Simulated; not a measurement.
# BaYb2NiO5, PBE: a self-consistent calculation at fixed positions

Program: an electronic-structure code (development build), plane waves with its own PAW datasets. The cell is a slab in vacuum. It was generated, and needn't be a real material.

## Input

Lengths are in Å, energies in eV and positions fractional. Keys for the starting density, mixing and convergence are left out.

```yaml
crystal:
  lattice:
    - [6.402612, 0.0, 0.0]
    - [2.585749, 5.262504, 0.0]
    - [0.0, 0.0, 11.492604]
  atoms:
    - { symbol: Ba, position: [0.020169, 0.504937, 0.034905] }
    - { symbol: Yb, position: [0.664938, 0.161441, 0.10805] }
    - { symbol: Yb, position: [0.561728, 0.709418, 0.262061] }
    - { symbol: Ni, position: [0.125082, 0.937633, 0.192283] }
    - { symbol: O, position: [0.902022, 0.311509, 0.236112] }
    - { symbol: O, position: [0.853108, 0.839579, 0.235554] }
    - { symbol: O, position: [0.425739, 0.560534, 0.143462] }
    - { symbol: O, position: [0.430329, 0.021419, 0.152288] }
    - { symbol: O, position: [0.037796, 0.973076, 0.033423] }
kpoints:
  mp_grid: { grid: [3, 4, 1], shift: [0.0, 0.5, 0.0] }
magnetization:
  spin_polarized: false
scf:
  occupations: { method: fermi_dirac }
  lower_state_search: "off"
hamiltonian:
  pseudopotentials: { kind: paw }
  xc: pbe
basis:
  ecutwfc: 420
```

## Result

- Free energy: -42218.6734 eV per cell, -4690.9637 eV per atom (its zero depends on the PAW datasets)
- Energy extrapolated to zero smearing: -42218.4293 eV per cell
- Valence electrons: 106
- k-points at the start of the run: 6
- Spin: not polarised

Electrons near each atom are the smooth valence density's integral over a sphere (radii in Å: Ba 1.40, Yb 1.40, Ni 1.38, O 0.95). The spheres may overlap, only waves up to 11 Å⁻¹ are summed, and the values aren't ionic charges.

| Atom | Electrons |
|---|---|
| Ba 1 | 7.32 |
| Yb 2 | 22.29 |
| Yb 3 | 22.40 |
| Ni 4 | 17.60 |
| O 5 | 5.50 |
| O 6 | 5.55 |
| O 7 | 5.65 |
| O 8 | 5.66 |
| O 9 | 5.56 |

Long-wave Fourier components of the smooth valence density, as its integral over the cell times exp(-iG·r), in electrons:

| h k l | d, Å | Re | Im |
|---|---|---|---|
| 0 0 1 | 11.493 | 45.4 | -78.9 |
| 1 0 0 | 5.746 | -7.96 | 15.0 |
| 0 0 2 | 5.746 | -31.6 | -46.8 |
| 0 1 0 | 5.263 | 20.9 | 10.6 |
| 1 1 0 | 5.183 | 20.4 | -9.01 |
| 1 0 1 | 5.140 | 15.1 | 16.9 |
| 1 0 -1 | 5.140 | -7.99 | -7.74 |
| 0 1 1 | 4.785 | 28.2 | -26.7 |
| 0 1 -1 | 4.785 | -1.65 | 5.75 |
| 1 1 1 | 4.725 | -2.67 | -2.86 |
| 1 1 -1 | 4.725 | 27.7 | 28.6 |
| 1 0 2 | 4.063 | 16.1 | 0.17 |
| 1 0 -2 | 4.063 | 8.36 | -6.76 |
| 0 1 2 | 3.881 | -17.5 | -43.8 |

This state isn't known to be the ground state.
